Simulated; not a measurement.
# SeCs2Cl6, PBE: a self-consistent calculation at fixed positions

Program: an electronic-structure code (development build), plane waves with its own PAW datasets. The cell is strained, with displaced atoms. It was generated, and needn't be a real material.

## Input

Lengths are in Å, energies in eV and positions fractional. Keys for the starting density, mixing and convergence are left out.

```yaml
crystal:
  lattice:
    - [0.06065, 5.094064, 5.051712]
    - [5.13566, -0.099708, 5.21207]
    - [5.168748, 5.287509, -0.132795]
  atoms:
    - { symbol: Se, position: [0.00736, 0.002192, 0.035524] }
    - { symbol: Cs, position: [0.281742, 0.250322, 0.227597] }
    - { symbol: Cs, position: [0.768324, 0.731062, 0.750521] }
    - { symbol: Cl, position: [0.790221, 0.238944, 0.230995] }
    - { symbol: Cl, position: [0.235861, 0.771267, 0.216295] }
    - { symbol: Cl, position: [0.215907, 0.772311, 0.744578] }
    - { symbol: Cl, position: [0.7603, 0.266475, 0.761738] }
    - { symbol: Cl, position: [0.199656, 0.253471, 0.746612] }
    - { symbol: Cl, position: [0.755768, 0.804933, 0.197661] }
kpoints:
  mp_grid: { grid: [3, 3, 3], shift: [0.0, 0.5, 0.0] }
magnetization:
  spin_polarized: false
scf:
  occupations: { method: fermi_dirac }
  lower_state_search: "off"
hamiltonian:
  pseudopotentials: { kind: paw }
  xc: pbe
basis:
  ecutwfc: 420
```

## Result

- Free energy: -23296.8358 eV per cell, -2588.5373 eV per atom (its zero depends on the PAW datasets)
- Energy extrapolated to zero smearing: -23296.8358 eV per cell
- Valence electrons: 76
- k-points at the start of the run: 14
- Spin: not polarised

Electrons near each atom are the smooth valence density's integral over a sphere (radii in Å: Se 1.40, Cs 1.40, Cl 1.28). The spheres may overlap, only waves up to 11 Å⁻¹ are summed, and the values aren't ionic charges.

| Atom | Electrons |
|---|---|
| Se 1 | 15.03 |
| Cs 2 | 6.69 |
| Cs 3 | 6.70 |
| Cl 4 | 6.23 |
| Cl 5 | 6.27 |
| Cl 6 | 6.15 |
| Cl 7 | 6.16 |
| Cl 8 | 6.20 |
| Cl 9 | 6.20 |

Long-wave Fourier components of the smooth valence density, as the integral over the cell of the density times exp(-iG·r), in electrons:

| h k l | d, Å | Re | Im |
|---|---|---|---|
| 0 0 1 | 6.123 | 18.7 | -2.10 |
| 0 1 0 | 6.072 | 16.6 | -0.73 |
| 1 1 1 | 5.922 | 17.3 | -3.32 |
| 1 0 0 | 5.830 | 19.0 | -0.26 |
| 1 0 1 | 5.234 | 11.9 | 0.70 |
| 1 1 0 | 5.192 | 13.3 | -0.96 |
| 0 1 1 | 5.121 | 12.5 | -5.81 |
| 0 1 -1 | 3.794 | 12.4 | 6.14 |
| 1 1 2 | 3.694 | 10.1 | -3.93 |
| 1 2 1 | 3.657 | 11.0 | -4.05 |
| 1 0 -1 | 3.635 | 11.6 | 0.86 |
| 1 -1 0 | 3.627 | 11.2 | -0.68 |
| 2 1 1 | 3.587 | 11.1 | -7.19 |
| 1 0 2 | 3.212 | 6.09 | -5.25 |

This state isn't known to be the ground state.
